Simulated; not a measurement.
# Ir2BaIn9, r2SCAN: a self-consistent calculation at fixed positions

Program: an electronic-structure code (development build), plane waves with its own PAW datasets. The cell is strained, with displaced atoms. It was generated, and needn't be a real material.

## Input

Lengths are in Å, energies in eV and positions fractional. Keys for the starting density, mixing and convergence are left out.

```yaml
crystal:
  lattice:
    - [4.515594, 7.823601, 0.000774]
    - [-4.520088, 7.826195, -0.000194]
    - [0.000467, 0.000161, 4.355915]
  atoms:
    - { symbol: Ir, position: [0.670921, 0.69569, 0.963847] }
    - { symbol: Ir, position: [0.336239, 0.331794, 0.019207] }
    - { symbol: Ba, position: [0.00461, 0.99409, 0.964353] }
    - { symbol: In, position: [0.417282, 0.763969, 0.483489] }
    - { symbol: In, position: [0.184687, 0.185742, 0.52002] }
    - { symbol: In, position: [0.737028, 0.433105, 0.472977] }
    - { symbol: In, position: [0.590817, 0.233724, 0.467424] }
    - { symbol: In, position: [0.792912, 0.772564, 0.492474] }
    - { symbol: In, position: [0.236525, 0.573695, 0.551717] }
    - { symbol: In, position: [0.007646, 0.494207, 0.003877] }
    - { symbol: In, position: [0.493014, 0.482679, 0.975772] }
    - { symbol: In, position: [0.512134, 0.997477, 0.988683] }
kpoints:
  mp_grid: { grid: [3, 3, 4], shift: [0.0, 0.0, 0.5] }
magnetization:
  spin_polarized: false
scf:
  occupations: { method: gaussian, width: 0.0569 }
  lower_state_search: "off"
hamiltonian:
  pseudopotentials: { kind: paw }
  xc: r2scan
basis:
  ecutwfc: 500
```

## Result

- Free energy: -80370.1636 eV per cell, -6697.5136 eV per atom (its zero depends on the PAW datasets)
- Energy extrapolated to zero smearing: -80370.1593 eV per cell
- Valence electrons: 161
- k-points at the start of the run: 18
- Spin: not polarised

Electrons near each atom are the smooth valence density's integral over a sphere (radii in Å: Ir 1.40, Ba 1.40, In 1.40). The spheres may overlap, only waves up to 11 Å⁻¹ are summed, and the values aren't ionic charges.

| Atom | Electrons |
|---|---|
| Ir 1 | 16.15 |
| Ir 2 | 16.12 |
| Ba 3 | 7.31 |
| In 4 | 11.46 |
| In 5 | 11.36 |
| In 6 | 11.51 |
| In 7 | 11.54 |
| In 8 | 11.52 |
| In 9 | 11.52 |
| In 10 | 11.54 |
| In 11 | 11.76 |
| In 12 | 11.69 |

Long-wave Fourier components of the smooth valence density, as its integral over the cell times exp(-iG·r), in electrons:

| h k l | d, Å | Re | Im |
|---|---|---|---|
| 0 1 0 | 7.827 | -29.3 | 1.20 |
| 1 1 0 | 7.825 | -20.6 | 1.30 |
| 1 0 0 | 7.823 | -31.4 | 0.99 |
| 1 2 0 | 4.519 | 10.7 | -12.6 |
| 1 -1 0 | 4.518 | 21.9 | 0.73 |
| 2 1 0 | 4.517 | 7.86 | -7.36 |
| 0 0 1 | 4.356 | 2.63 | 3.80 |
| 0 2 0 | 3.913 | -5.48 | 1.31 |
| 2 2 0 | 3.912 | 6.87 | 4.61 |
| 2 0 0 | 3.912 | -4.15 | -6.65 |
| 0 1 -1 | 3.806 | 0.22 | -0.65 |
| 1 0 1 | 3.806 | -4.22 | 0.03 |
| 1 1 1 | 3.806 | -18.5 | 6.36 |
| 0 1 1 | 3.806 | -10.1 | -2.04 |

This state isn't known to be the ground state.
